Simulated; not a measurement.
# MnO2H2, PBEsol +U with spin-orbit coupling: a self-consistent calculation at fixed positions

Program: an electronic-structure code (development build), plane waves with its own PAW datasets. The cell is strained, with displaced atoms. It was generated, and needn't be a real material.

## Input

Lengths are in Å, energies in eV and positions fractional. Keys for the starting density, mixing and convergence are left out.

```yaml
crystal:
  lattice:
    - [1.59679, 2.850654, 0.08525]
    - [-1.676547, 2.896702, 0.054715]
    - [0.042091, 0.111392, 4.404729]
  atoms:
    - { symbol: Mn, position: [0.001114, 0.013676, 0.002276], spin: 4.5, spin_axis: [0.40512, 0.792, -0.45674] }
    - { symbol: O, position: [0.337977, 0.342714, 0.225774] }
    - { symbol: O, position: [0.666242, 0.664668, 0.76837] }
    - { symbol: H, position: [0.342824, 0.334457, 0.442731] }
    - { symbol: H, position: [0.66675, 0.661155, 0.547027] }
kpoints:
  mp_grid: { grid: [6, 6, 4], shift: [0.5, 0.0, 0.5] }
magnetization:
  noncollinear: true
  spin_orbit: true
scf:
  occupations: { method: methfessel_paxton, width: 0.0774 }
hamiltonian:
  pseudopotentials: { kind: paw_fr }
  xc: pbesol
  hubbard:
    sites: [{ species: Mn, l: d, u: 7.48, j: 0.48 }]
    projectors: all-electron-ortho-atomic
basis:
  ecutwfc: 420
```

## Result

- Free energy: -5021.1969 eV per cell, -1004.2394 eV per atom (its zero depends on the PAW datasets)
- Energy extrapolated to zero smearing: -5021.1969 eV per cell
- Valence electrons: 29
- k-points at the start of the run: 144
- Spin: spinor wavefunctions
- Total spin moment of the cell: about (2.0, 4.0, -2.3) μB

Electrons near each atom are the smooth valence density's integral over a sphere (radii in Å: Mn 1.40, O 0.95, H 0.66). The spheres may overlap, only waves up to 11 Å⁻¹ are summed, and the values aren't ionic charges. The spin moments are the program's own, under a smooth weight round each atom that overlaps its neighbours', so an atom can show some of a neighbour's spin and they needn't add up to the total.

| Atom | Electrons | Spin moment (x, y, z), μB |
|---|---|---|
| Mn 1 | 14.27 | 1.76, 3.44, -1.98 |
| O 2 | 5.90 | 0.16, 0.30, -0.18 |
| O 3 | 5.87 | 0.15, 0.29, -0.17 |
| H 4 | 1.08 | 0.03, 0.06, -0.04 |
| H 5 | 1.03 | 0.03, 0.06, -0.03 |

Eigenvalues of the Hubbard occupation matrices (spin and orbital together):

- Mn 1 3d: 0.01 0.02 0.02 0.07 0.09 0.99 0.99 1.00 1.00 1.00

Long-wave Fourier components of the smooth valence density, as its integral over the cell times exp(-iG·r), in electrons:

| h k l | d, Å | Re | Im |
|---|---|---|---|
| 0 0 1 | 4.400 | 12.4 | -0.18 |
| 0 1 0 | 2.878 | 4.85 | -0.76 |
| 1 1 0 | 2.870 | 5.58 | -0.77 |
| 1 0 0 | 2.808 | 4.98 | 0.00 |
| 1 1 1 | 2.461 | 16.0 | -1.08 |
| 0 1 1 | 2.417 | 2.14 | -0.86 |
| 1 0 1 | 2.413 | 2.13 | -0.22 |
| 0 1 -1 | 2.400 | 15.4 | -0.90 |
| 1 1 -1 | 2.351 | 1.88 | -0.32 |
| 1 0 -1 | 2.324 | 15.0 | -0.16 |
| 0 0 2 | 2.200 | 2.14 | -0.45 |
| 1 1 2 | 1.790 | 9.65 | -0.85 |
| 1 0 2 | 1.768 | 8.14 | -0.20 |
| 0 1 2 | 1.754 | 8.11 | -0.73 |

This state isn't known to be the ground state.
